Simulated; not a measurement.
# As2C6N6, r2SCAN: a self-consistent calculation at fixed positions

Program: an electronic-structure code (development build), plane waves with its own PAW datasets. The cell matches entry 2310572 of the Crystallography Open Database, at 1.007 times its volume per atom.

## Input

Lengths are in Å, energies in eV and positions fractional. Keys for the starting density, mixing and convergence are left out.

```yaml
crystal:
  lattice:
    - [4.605734, 3.45806, 0.0]
    - [4.605734, -3.45806, 0.0]
    - [1.736618, 0.0, -8.770561]
  atoms:
    - { symbol: As, position: [0.2904, 0.2904, 0.7384] }
    - { symbol: As, position: [0.7096, 0.7096, 0.2616] }
    - { symbol: C, position: [0.439, 0.019, 0.638] }
    - { symbol: C, position: [0.981, 0.561, 0.362] }
    - { symbol: "N", position: [0.379, 0.987, 0.051] }
    - { symbol: "N", position: [0.013, 0.621, 0.949] }
    - { symbol: C, position: [0.99, 0.236, 0.745] }
    - { symbol: C, position: [0.764, 0.01, 0.255] }
    - { symbol: "N", position: [0.795, 0.221, 0.755] }
    - { symbol: "N", position: [0.779, 0.205, 0.245] }
    - { symbol: "N", position: [0.515, 0.861, 0.557] }
    - { symbol: "N", position: [0.139, 0.485, 0.443] }
    - { symbol: C, position: [0.348, 0.078, 0.93] }
    - { symbol: C, position: [0.922, 0.652, 0.07] }
kpoints:
  mp_grid: { grid: [4, 4, 2], shift: [0.5, 0.5, 0.5] }
magnetization:
  spin_polarized: false
scf:
  occupations: { method: fermi_dirac }
  lower_state_search: "off"
hamiltonian:
  pseudopotentials: { kind: paw }
  xc: r2scan
basis:
  ecutwfc: 500
```

## Result

- Free energy: -13537.7309 eV per cell, -966.9808 eV per atom (its zero depends on the PAW datasets)
- Energy extrapolated to zero smearing: -13537.7309 eV per cell
- Valence electrons: 84
- k-points at the start of the run: 10
- Spin: not polarised

Electrons near each atom are the smooth valence density's integral over a sphere (radii in Å: As 1.40, C 1.06, N 1.02). The spheres may overlap, only waves up to 11 Å⁻¹ are summed, and the values aren't ionic charges.

| Atom | Electrons |
|---|---|
| As 1 | 14.64 |
| As 2 | 14.64 |
| C 3 | 4.61 |
| C 4 | 4.61 |
| N 5 | 5.30 |
| N 6 | 5.30 |
| C 7 | 4.85 |
| C 8 | 4.85 |
| N 9 | 5.30 |
| N 10 | 5.30 |
| N 11 | 5.16 |
| N 12 | 5.16 |
| C 13 | 4.72 |
| C 14 | 4.72 |

Long-wave Fourier components of the smooth valence density, as its integral over the cell times exp(-iG·r), in electrons:

| h k l | d, Å | Re | Im |
|---|---|---|---|
| 0 0 1 | 8.771 | 0.07 | 0.00 |
| 0 1 0 | 5.492 | -0.01 | -3.69 |
| 1 0 0 | 5.492 | -0.01 | 3.69 |
| 0 1 1 | 4.923 | 31.5 | 4.14 |
| 1 0 1 | 4.923 | 31.5 | -4.14 |
| 1 1 0 | 4.518 | -34.6 | 0.00 |
| 0 1 -1 | 4.426 | -23.1 | -2.50 |
| 1 0 -1 | 4.426 | -23.1 | 2.50 |
| 0 0 2 | 4.385 | -22.2 | 0.00 |
| 1 1 1 | 4.378 | -1.65 | 0.00 |
| 1 1 -1 | 3.732 | 3.53 | 0.00 |
| 0 1 2 | 3.643 | 0.04 | 5.04 |
| 1 0 2 | 3.643 | 0.04 | -5.04 |
| 1 1 2 | 3.505 | -4.73 | 0.00 |

This state isn't known to be the ground state.
